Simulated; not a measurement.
# Se2Cl2B2, BLYP: a self-consistent calculation at fixed positions

Program: an electronic-structure code (development build), plane waves with its own PAW datasets. The cell is a known structure type with other elements put in, then strained and with its atoms displaced. It was generated, and needn't be a real material.

## Input

Lengths are in Å, energies in eV and positions fractional. Keys for the starting density, mixing and convergence are left out.

```yaml
crystal:
  lattice:
    - [3.968284, -0.003496, -0.008852]
    - [-0.003052, 3.41008, -0.005275]
    - [-0.018523, -0.012644, 8.44409]
  atoms:
    - { symbol: Se, position: [0.97266, 0.511239, 0.126176] }
    - { symbol: Se, position: [0.492809, 0.011369, 0.874356] }
    - { symbol: Cl, position: [0.999901, 0.974791, 0.329855] }
    - { symbol: Cl, position: [0.473467, 0.502843, 0.673215] }
    - { symbol: B, position: [0.003648, 0.004893, 0.947115] }
    - { symbol: B, position: [0.50453, 0.497572, 0.042357] }
kpoints:
  mp_grid: { grid: [5, 5, 2], shift: [0.0, 0.5, 0.5] }
magnetization:
  spin_polarized: false
scf:
  occupations: { method: fermi_dirac }
  lower_state_search: "off"
hamiltonian:
  pseudopotentials: { kind: paw }
  xc: blyp
basis:
  ecutwfc: 420
```

## Result

- Free energy: -13436.7831 eV per cell, -2239.4638 eV per atom (its zero depends on the PAW datasets)
- Energy extrapolated to zero smearing: -13436.7678 eV per cell
- Valence electrons: 52
- k-points at the start of the run: 25
- Spin: not polarised

Electrons near each atom are the smooth valence density's integral over a sphere (radii in Å: Se 1.40, Cl 1.28, B 1.15). The spheres may overlap, only waves up to 11 Å⁻¹ are summed, and the values aren't ionic charges.

| Atom | Electrons |
|---|---|
| Se 1 | 15.34 |
| Se 2 | 15.41 |
| Cl 3 | 6.24 |
| Cl 4 | 6.25 |
| B 5 | 2.77 |
| B 6 | 2.82 |

Long-wave Fourier components of the smooth valence density, as its integral over the cell times exp(-iG·r), in electrons:

| h k l | d, Å | Re | Im |
|---|---|---|---|
| 0 0 1 | 8.444 | 20.1 | 0.19 |
| 0 0 2 | 4.222 | -2.34 | 0.32 |
| 1 0 0 | 3.968 | -0.10 | 0.80 |
| 1 0 -1 | 3.598 | -2.77 | 24.7 |
| 1 0 1 | 3.585 | 2.21 | -21.9 |
| 0 1 0 | 3.410 | -0.06 | 0.64 |
| 0 1 -1 | 3.165 | -1.64 | -10.4 |
| 0 1 1 | 3.159 | 1.55 | 9.55 |
| 1 0 -2 | 2.898 | -1.97 | 14.5 |
| 1 0 2 | 2.885 | 1.78 | -13.8 |
| 0 0 3 | 2.815 | -6.86 | 0.04 |
| 0 1 -2 | 2.657 | -0.98 | -26.2 |
| 0 1 2 | 2.649 | 1.16 | 25.5 |
| 1 -1 0 | 2.589 | -11.7 | -3.44 |

This state isn't known to be the ground state.
